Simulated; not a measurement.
# SrGaHB, PBEsol: a self-consistent calculation at fixed positions

Program: an electronic-structure code (development build), plane waves with its own PAW datasets. The cell is a known structure type with other elements put in, at an estimated volume. It was generated, and needn't be a real material.

## Input

Lengths are in Å, energies in eV and positions fractional. Keys for the starting density, mixing and convergence are left out.

```yaml
crystal:
  lattice:
    - [2.029104, 3.514511, 0.0]
    - [-2.029104, 3.514511, 0.0]
    - [0.0, 0.0, 4.84735]
  atoms:
    - { symbol: Sr, position: [0.0, 0.0, 0.0] }
    - { symbol: Ga, position: [0.6667, 0.6666, 0.5494] }
    - { symbol: H, position: [0.6667, 0.6666, 0.9031] }
    - { symbol: B, position: [0.3333, 0.3334, 0.4444] }
kpoints:
  mp_grid: { grid: [5, 5, 4], shift: [0.0, 0.0, 0.0] }
magnetization:
  spin_polarized: false
scf:
  occupations: { method: fermi_dirac, width: 0.1001 }
  lower_state_search: "off"
hamiltonian:
  pseudopotentials: { kind: paw }
  xc: pbesol
basis:
  ecutwfc: 420
```

## Result

- Free energy: -7403.3222 eV per cell, -1850.8305 eV per atom (its zero depends on the PAW datasets)
- Energy extrapolated to zero smearing: -7403.2669 eV per cell
- Valence electrons: 27
- k-points at the start of the run: 33
- Spin: not polarised

Electrons near each atom are the smooth valence density's integral over a sphere (radii in Å: Sr 1.40, Ga 1.40, H 0.66, B 1.15). The spheres may overlap, only waves up to 11 Å⁻¹ are summed, and the values aren't ionic charges.

| Atom | Electrons |
|---|---|
| Sr 1 | 8.08 |
| Ga 2 | 12.08 |
| H 3 | 0.68 |
| B 4 | 2.35 |

Long-wave Fourier components of the smooth valence density, as its integral over the cell times exp(-iG·r), in electrons:

| h k l | d, Å | Re | Im |
|---|---|---|---|
| 0 0 1 | 4.847 | -4.91 | 3.07 |
| 0 1 0 | 3.514 | -0.69 | 7.69 |
| 1 0 0 | 3.514 | -0.68 | 7.69 |
| 1 1 0 | 3.514 | -0.68 | -7.69 |
| 0 1 1 | 2.845 | 5.75 | -7.14 |
| 0 1 -1 | 2.845 | 11.8 | -4.47 |
| 1 0 1 | 2.845 | 5.74 | -7.14 |
| 1 0 -1 | 2.845 | 11.8 | -4.48 |
| 1 1 1 | 2.845 | 11.8 | 4.48 |
| 1 1 -1 | 2.845 | 5.74 | 7.14 |
| 0 0 2 | 2.424 | 10.7 | -3.54 |
| 1 2 0 | 2.029 | 10.2 | 0.00 |
| 1 -1 0 | 2.029 | 10.2 | 0.00 |
| 2 1 0 | 2.029 | 10.2 | 0.00 |

This state isn't known to be the ground state.
